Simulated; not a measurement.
# H2O4Cs2, r2SCAN: a self-consistent calculation at fixed positions

Program: an electronic-structure code (development build), plane waves with its own PAW datasets. The cell is a known structure type with other elements put in, then strained and with its atoms displaced. It was generated, and needn't be a real material.

## Input

Lengths are in Å, energies in eV and positions fractional. Keys for the starting density, mixing and convergence are left out.

```yaml
crystal:
  lattice:
    - [5.834279, -0.124855, 0.007913]
    - [-0.10824, 5.086483, 0.009847]
    - [0.004919, 0.007061, 3.599458]
  atoms:
    - { symbol: H, position: [0.501014, 0.240106, 0.019322] }
    - { symbol: H, position: [0.0133, 0.790878, 0.531464] }
    - { symbol: O, position: [0.630122, 0.005076, 0.993692] }
    - { symbol: O, position: [0.147643, 0.968845, 0.480801] }
    - { symbol: O, position: [0.387724, 0.49227, 0.015176] }
    - { symbol: O, position: [0.833844, 0.526071, 0.48959] }
    - { symbol: Cs, position: [0.023288, 0.292694, 0.98597] }
    - { symbol: Cs, position: [0.497121, 0.735457, 0.459272] }
kpoints:
  mp_grid: { grid: [3, 4, 5], shift: [0.0, 0.0, 0.0] }
magnetization:
  spin_polarized: false
scf:
  occupations: { method: fermi_dirac }
  lower_state_search: "off"
hamiltonian:
  pseudopotentials: { kind: paw }
  xc: r2scan
basis:
  ecutwfc: 500
```

## Result

- Free energy: -13665.5461 eV per cell, -1708.1933 eV per atom (its zero depends on the PAW datasets)
- Energy extrapolated to zero smearing: -13665.4685 eV per cell
- Valence electrons: 44
- k-points at the start of the run: 31
- Spin: not polarised

Electrons near each atom are the smooth valence density's integral over a sphere (radii in Å: H 0.66, O 0.95, Cs 1.40). The spheres may overlap, only waves up to 11 Å⁻¹ are summed, and the values aren't ionic charges.

| Atom | Electrons |
|---|---|
| H 1 | 0.51 |
| H 2 | 0.67 |
| O 3 | 5.52 |
| O 4 | 5.61 |
| O 5 | 5.63 |
| O 6 | 5.51 |
| Cs 7 | 6.84 |
| Cs 8 | 6.84 |

Long-wave Fourier components of the smooth valence density, as its integral over the cell times exp(-iG·r), in electrons:

| h k l | d, Å | Re | Im |
|---|---|---|---|
| 1 0 0 | 5.830 | -1.84 | -0.28 |
| 0 1 0 | 5.083 | -1.83 | 1.59 |
| 1 -1 0 | 3.915 | 0.64 | 5.03 |
| 1 1 0 | 3.753 | -0.20 | -7.08 |
| 0 0 1 | 3.599 | 0.28 | -1.76 |
| 1 0 1 | 3.067 | -7.02 | 0.60 |
| 1 0 -1 | 3.059 | -5.88 | -1.14 |
| 0 1 1 | 2.943 | 0.35 | -7.94 |
| 0 1 -1 | 2.932 | -1.45 | -8.62 |
| 2 0 0 | 2.915 | 3.29 | -1.28 |
| 1 -1 -1 | 2.651 | -0.28 | 13.5 |
| 1 -1 1 | 2.648 | -0.70 | 12.3 |
| 1 1 1 | 2.604 | -2.08 | 10.9 |
| 1 1 -1 | 2.592 | -0.74 | 12.1 |

This state isn't known to be the ground state.
